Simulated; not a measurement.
# IrCe2In8, a composed functional: a self-consistent calculation at fixed positions

Program: an electronic-structure code (development build), plane waves with its own PAW datasets. The cell is strained, with displaced atoms. It was generated, and needn't be a real material.

## Input

Lengths are in Å, energies in eV and positions fractional. Keys for the starting density, mixing and convergence are left out.

```yaml
crystal:
  lattice:
    - [4.617433, -0.055121, 0.087054]
    - [-0.055121, 4.69819, 0.075393]
    - [0.22728, 0.196836, 12.390031]
  atoms:
    - { symbol: Ir, position: [0.993014, 0.005163, 0.492263] }
    - { symbol: Ce, position: [0.04333, 0.891969, 0.794425] }
    - { symbol: Ce, position: [0.023137, 0.012981, 0.207354] }
    - { symbol: In, position: [0.522265, 0.998166, 0.995085] }
    - { symbol: In, position: [0.012227, 0.513728, 0.009129] }
    - { symbol: In, position: [0.011756, 0.504169, 0.633043] }
    - { symbol: In, position: [0.567964, 0.984728, 0.620454] }
    - { symbol: In, position: [0.937146, 0.502716, 0.375117] }
    - { symbol: In, position: [0.536193, 0.056782, 0.375013] }
    - { symbol: In, position: [0.524153, 0.52358, 0.805608] }
    - { symbol: In, position: [0.433326, 0.463051, 0.20534] }
kpoints:
  mp_grid: { grid: [4, 4, 2], shift: [0.0, 0.0, 0.5] }
magnetization:
  spin_polarized: false
scf:
  occupations: { method: fermi_dirac }
  lower_state_search: "off"
hamiltonian:
  pseudopotentials: { kind: paw }
  xc: { exchange: { pbe: 0.11, slater: 0.89 }, correlation: pbe }
basis:
  ecutwfc: 420
```

## Result

- Free energy: -67717.7355 eV per cell, -6156.1578 eV per atom (its zero depends on the PAW datasets)
- Energy extrapolated to zero smearing: -67717.5116 eV per cell
- Valence electrons: 145
- k-points at the start of the run: 16
- Spin: not polarised

Electrons near each atom are the smooth valence density's integral over a sphere (radii in Å: Ir 1.40, Ce 1.40, In 1.40). The spheres may overlap, only waves up to 11 Å⁻¹ are summed, and the values aren't ionic charges.

| Atom | Electrons |
|---|---|
| Ir 1 | 15.97 |
| Ce 2 | 9.47 |
| Ce 3 | 9.40 |
| In 4 | 11.38 |
| In 5 | 11.42 |
| In 6 | 11.57 |
| In 7 | 11.63 |
| In 8 | 11.60 |
| In 9 | 11.67 |
| In 10 | 11.56 |
| In 11 | 11.57 |

Long-wave Fourier components of the smooth valence density, as its integral over the cell times exp(-iG·r), in electrons:

| h k l | d, Å | Re | Im |
|---|---|---|---|
| 0 0 1 | 12.379 | -12.8 | -1.24 |
| 0 0 2 | 6.189 | 2.61 | 2.37 |
| 0 1 0 | 4.695 | 6.96 | 1.93 |
| 1 0 0 | 4.614 | 9.91 | 4.93 |
| 0 1 1 | 4.438 | -27.6 | 2.34 |
| 1 0 1 | 4.378 | -17.2 | -8.76 |
| 0 1 -1 | 4.343 | -3.91 | 5.25 |
| 1 0 -1 | 4.271 | -12.2 | -7.25 |
| 0 0 3 | 4.126 | 7.81 | -1.42 |
| 0 1 2 | 3.801 | 18.0 | -1.24 |
| 1 0 2 | 3.768 | 8.82 | 2.79 |
| 0 1 -2 | 3.683 | 18.1 | -2.17 |
| 1 0 -2 | 3.634 | 18.6 | 8.34 |
| 1 -1 0 | 3.332 | -11.9 | -0.98 |

This state isn't known to be the ground state.
